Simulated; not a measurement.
# YbS6Na3Mg2, PBEsol: a self-consistent calculation at fixed positions

Program: an electronic-structure code (development build), plane waves with its own PAW datasets. The cell is a stack of two films. It was generated, and needn't be a real material.

## Input

Lengths are in Å, energies in eV and positions fractional. Keys for the starting density, mixing and convergence are left out.

```yaml
crystal:
  lattice:
    - [3.782242, 0.002916, 0.017354]
    - [0.005396, 6.955536, -0.117356]
    - [0.045812, -0.167408, 10.084539]
  atoms:
    - { symbol: Yb, position: [0.72381, 0.234196, 0.263057] }
    - { symbol: S, position: [0.729092, 0.919117, 0.07903] }
    - { symbol: S, position: [0.204626, 0.391373, 0.08671] }
    - { symbol: Na, position: [0.221044, 0.740154, 0.243787] }
    - { symbol: Na, position: [0.214443, 0.438306, 0.609094] }
    - { symbol: Na, position: [0.706972, 0.575501, 0.892534] }
    - { symbol: Mg, position: [0.721804, 0.941263, 0.603677] }
    - { symbol: Mg, position: [0.228051, 0.078879, 0.891611] }
    - { symbol: S, position: [0.720677, 0.674017, 0.448807] }
    - { symbol: S, position: [0.208138, 0.810823, 0.735854] }
    - { symbol: S, position: [0.228933, 0.0733, 0.468186] }
    - { symbol: S, position: [0.738592, 0.226466, 0.758074] }
kpoints:
  mp_grid: { grid: [5, 3, 2], shift: [0.0, 0.5, 0.0] }
magnetization:
  spin_polarized: false
scf:
  occupations: { method: fermi_dirac }
  lower_state_search: "off"
hamiltonian:
  pseudopotentials: { kind: paw }
  xc: pbesol
basis:
  ecutwfc: 420
```

## Result

- Free energy: -27249.7354 eV per cell, -2270.8113 eV per atom (its zero depends on the PAW datasets)
- Energy extrapolated to zero smearing: -27249.5077 eV per cell
- Valence electrons: 107
- k-points at the start of the run: 16
- Spin: not polarised

Electrons near each atom are the smooth valence density's integral over a sphere (radii in Å: Yb 1.40, S 1.32, Na 1.40, Mg 1.40). The spheres may overlap, only waves up to 11 Å⁻¹ are summed, and the values aren't ionic charges.

| Atom | Electrons |
|---|---|
| Yb 1 | 21.85 |
| S 2 | 5.15 |
| S 3 | 5.20 |
| Na 4 | 8.30 |
| Na 5 | 8.28 |
| Na 6 | 8.24 |
| Mg 7 | 9.27 |
| Mg 8 | 8.93 |
| S 9 | 5.13 |
| S 10 | 5.33 |
| S 11 | 5.23 |
| S 12 | 5.32 |

Long-wave Fourier components of the smooth valence density, as its integral over the cell times exp(-iG·r), in electrons:

| h k l | d, Å | Re | Im |
|---|---|---|---|
| 0 0 1 | 10.080 | -2.95 | -6.04 |
| 0 1 0 | 6.953 | 8.63 | -12.6 |
| 0 1 -1 | 5.815 | 9.39 | -3.14 |
| 0 1 1 | 5.636 | -13.9 | -0.35 |
| 0 0 2 | 5.040 | -17.2 | -1.08 |
| 0 1 -2 | 4.147 | -3.68 | 12.6 |
| 0 1 2 | 4.017 | 2.44 | 12.9 |
| 1 0 0 | 3.782 | -1.27 | 11.1 |
| 1 0 1 | 3.552 | 11.0 | -0.22 |
| 1 0 -1 | 3.530 | -11.1 | -3.72 |
| 0 2 0 | 3.476 | -8.73 | -4.34 |
| 0 0 3 | 3.360 | -1.09 | 32.7 |
| 1 1 0 | 3.325 | 9.95 | 4.26 |
| 0 2 -1 | 3.321 | 3.76 | -36.2 |

This state isn't known to be the ground state.
